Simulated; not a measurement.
# EuO6K2Ru, r2SCAN: a self-consistent calculation at fixed positions

Program: an electronic-structure code (development build), plane waves with its own PAW datasets. The cell is a known structure type with other elements put in, at an estimated volume. It was generated, and needn't be a real material.

## Input

Lengths are in Å, energies in eV and positions fractional. Keys for the starting density, mixing and convergence are left out.

```yaml
crystal:
  lattice:
    - [2.986071, 3.037015, 4.264601]
    - [2.989238, -3.016193, 4.264601]
    - [6.024434, 0.0, 0.0]
  atoms:
    - { symbol: Eu, position: [0.5, 0.5, 0.0] }
    - { symbol: O, position: [0.207, 0.749, 0.296] }
    - { symbol: O, position: [0.793, 0.251, 0.704] }
    - { symbol: O, position: [0.803, 0.247, 0.236] }
    - { symbol: O, position: [0.197, 0.753, 0.764] }
    - { symbol: K, position: [0.752, 0.74, 0.258] }
    - { symbol: K, position: [0.248, 0.26, 0.742] }
    - { symbol: Ru, position: [0.0, 0.0, 0.5] }
    - { symbol: O, position: [0.262, 0.188, 0.278] }
    - { symbol: O, position: [0.738, 0.812, 0.722] }
kpoints:
  mp_grid: { grid: [4, 4, 4], shift: [0.0, 0.0, 0.0] }
magnetization:
  spin_polarized: false
scf:
  occupations: { method: tetrahedron }
  lower_state_search: standard
hamiltonian:
  pseudopotentials: { kind: paw }
  xc: r2scan
basis:
  ecutwfc: 500
```

## Result

- Free energy: -21162.5247 eV per cell, -2116.2525 eV per atom (its zero depends on the PAW datasets)
- Valence electrons: 87
- k-points at the start of the run: 36
- Spin: not polarised

Electrons near each atom are the smooth valence density's integral over a sphere (radii in Å: Eu 1.40, O 0.95, K 1.40, Ru 1.40). The spheres may overlap, only waves up to 11 Å⁻¹ are summed, and the values aren't ionic charges.

| Atom | Electrons |
|---|---|
| Eu 1 | 14.67 |
| O 2 | 5.62 |
| O 3 | 5.62 |
| O 4 | 5.61 |
| O 5 | 5.61 |
| K 6 | 7.84 |
| K 7 | 7.84 |
| Ru 8 | 15.68 |
| O 9 | 5.62 |
| O 10 | 5.62 |

Long-wave Fourier components of the smooth valence density, as its integral over the cell times exp(-iG·r), in electrons:

| h k l | d, Å | Re | Im |
|---|---|---|---|
| 1 0 0 | 4.942 | 5.44 | 0.00 |
| 0 0 1 | 4.934 | -4.32 | 0.00 |
| 0 1 0 | 4.931 | 2.98 | 0.00 |
| 1 1 1 | 4.907 | -3.65 | 0.00 |
| 0 1 1 | 4.271 | -21.7 | 0.00 |
| 1 0 1 | 4.269 | -21.6 | 0.00 |
| 1 1 0 | 4.265 | 21.2 | 0.00 |
| 1 0 -1 | 3.027 | -20.7 | 0.00 |
| 1 -1 0 | 3.027 | 19.9 | 0.00 |
| 0 1 -1 | 3.021 | -21.0 | 0.00 |
| 2 1 1 | 3.014 | -21.0 | 0.00 |
| 1 1 2 | 3.012 | 20.4 | 0.00 |
| 1 2 1 | 3.009 | -20.9 | 0.00 |
| 1 -1 -1 | 2.582 | 3.55 | 0.00 |

This state isn't known to be the ground state.
